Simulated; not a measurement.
# HoFe3B2, PBE: a self-consistent calculation at fixed positions

Program: an electronic-structure code (development build), plane waves with its own PAW datasets. The cell is a known structure type with other elements put in, then strained and with its atoms displaced. It was generated, and needn't be a real material.

## Input

Lengths are in Å, energies in eV and positions fractional. Keys for the starting density, mixing and convergence are left out.

```yaml
crystal:
  lattice:
    - [2.543478, 4.348022, -0.008044]
    - [-2.517523, 4.333037, -0.011349]
    - [0.001961, -0.006643, 2.980312]
  atoms:
    - { symbol: Ho, position: [0.032447, 0.013439, 0.075971] }
    - { symbol: Fe, position: [0.488852, 0.546906, 0.475379] }
    - { symbol: Fe, position: [0.495045, 0.005877, 0.537948] }
    - { symbol: Fe, position: [0.995203, 0.504192, 0.501821] }
    - { symbol: B, position: [0.325424, 0.336705, 0.020137] }
    - { symbol: B, position: [0.665883, 0.678661, 0.033788] }
kpoints:
  mp_grid: { grid: [4, 4, 6], shift: [0.0, 0.5, 0.0] }
magnetization:
  spin_polarized: false
scf:
  occupations: { method: fermi_dirac }
  lower_state_search: "off"
hamiltonian:
  pseudopotentials: { kind: paw }
  xc: pbe
basis:
  ecutwfc: 420
```

## Result

- Free energy: -25071.3227 eV per cell, -4178.5538 eV per atom (its zero depends on the PAW datasets)
- Energy extrapolated to zero smearing: -25070.9547 eV per cell
- Valence electrons: 75
- k-points at the start of the run: 48
- Spin: not polarised

Electrons near each atom are the smooth valence density's integral over a sphere (radii in Å: Ho 1.40, Fe 1.40, B 1.15). The spheres may overlap, only waves up to 11 Å⁻¹ are summed, and the values aren't ionic charges.

| Atom | Electrons |
|---|---|
| Ho 1 | 19.28 |
| Fe 2 | 16.51 |
| Fe 3 | 16.53 |
| Fe 4 | 16.48 |
| B 5 | 3.07 |
| B 6 | 3.31 |

Long-wave Fourier components of the smooth valence density, as its integral over the cell times exp(-iG·r), in electrons:

| h k l | d, Å | Re | Im |
|---|---|---|---|
| 1 0 0 | 4.383 | 0.83 | -4.41 |
| 0 1 0 | 4.361 | 1.68 | 2.49 |
| 1 1 0 | 4.340 | -0.16 | -7.71 |
| 0 0 1 | 2.980 | -19.1 | -5.69 |
| 1 -1 0 | 2.530 | 2.86 | 1.10 |
| 2 1 0 | 2.518 | 2.24 | -4.03 |
| 1 2 0 | 2.506 | 4.04 | 0.88 |
| 1 0 -1 | 2.466 | 19.9 | 4.37 |
| 0 1 -1 | 2.465 | 19.0 | -2.26 |
| 1 0 1 | 2.463 | 17.8 | -7.18 |
| 1 1 -1 | 2.462 | 21.0 | 8.27 |
| 0 1 1 | 2.457 | 19.3 | -4.99 |
| 1 1 1 | 2.452 | 17.0 | -9.60 |
| 2 0 0 | 2.192 | 35.9 | -1.79 |

This state isn't known to be the ground state.
